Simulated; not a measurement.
# PdS2Cr, B3LYP5: a self-consistent calculation at fixed positions

Program: an electronic-structure code (development build), plane waves with its own PAW datasets. The cell is a known structure type with other elements put in, then strained and with its atoms displaced. It was generated, and needn't be a real material.

## Input

Lengths are in Å, energies in eV and positions fractional. Keys for the starting density, mixing and convergence are left out.

```yaml
crystal:
  lattice:
    - [1.706931, 3.056753, 0.056281]
    - [-1.748821, 3.080939, 0.013704]
    - [0.097481, -1.966639, 6.465382]
  atoms:
    - { symbol: Pd, position: [0.092794, 0.99162, 0.993255], spin: 1.0 }
    - { symbol: S, position: [0.203524, 0.055762, 0.416759], spin: 0.0 }
    - { symbol: S, position: [0.271876, 0.255985, 0.746542], spin: 0.0 }
    - { symbol: Cr, position: [0.843639, 0.877144, 0.550427], spin: -3.0 }
kpoints:
  mp_grid: { grid: [6, 6, 3], shift: [0, 0, 0] }
magnetization:
  spin_polarized: true
scf:
  occupations: { method: fermi_dirac }
hamiltonian:
  pseudopotentials: { kind: paw }
  xc: b3lyp5
basis:
  ecutwfc: 420
```

## Result

- Free energy: -12169.9748 eV per cell, -3042.4937 eV per atom (its zero depends on the PAW datasets)
- Energy extrapolated to zero smearing: -12169.9660 eV per cell
- Valence electrons: 44
- k-points at the start of the run: 56
- Spin: collinear
- Total spin moment of the cell: about -3.4 μB

Electrons near each atom are the smooth valence density's integral over a sphere (radii in Å: Pd 1.40, S 1.32, Cr 1.40). The spheres may overlap, only waves up to 11 Å⁻¹ are summed, and the values aren't ionic charges. The spin moments are the program's own, from other spheres that don't overlap.

| Atom | Electrons | Spin moment, μB |
|---|---|---|
| Pd 1 | 17.19 | -0.12 |
| S 2 | 5.95 | 0.02 |
| S 3 | 5.73 | 0.02 |
| Cr 4 | 14.20 | -2.59 |

Long-wave Fourier components of the smooth valence density, as its integral over the cell times exp(-iG·r), in electrons:

| h k l | d, Å | Re | Im |
|---|---|---|---|
| 0 0 1 | 6.486 | -0.14 | 7.09 |
| 0 0 2 | 3.243 | 18.9 | -2.34 |
| 1 1 -1 | 3.019 | 16.4 | -9.92 |
| 0 1 0 | 2.988 | 20.8 | 3.72 |
| 1 0 0 | 2.972 | 15.3 | -3.57 |
| 1 1 0 | 2.946 | 5.60 | 1.22 |
| 0 1 -1 | 2.901 | 3.05 | -6.02 |
| 1 0 -1 | 2.833 | 4.86 | -12.6 |
| 1 0 1 | 2.588 | 2.63 | -9.36 |
| 1 1 -2 | 2.567 | 2.29 | -1.51 |
| 0 1 1 | 2.559 | 2.50 | -3.00 |
| 1 1 1 | 2.438 | 6.51 | -12.7 |
| 0 1 -2 | 2.402 | 11.4 | 7.56 |
| 1 0 -2 | 2.334 | 6.12 | 2.39 |

This state isn't known to be the ground state. A hybrid can settle in a wrong state on a partly filled d or f shell, so these values are doubtful.
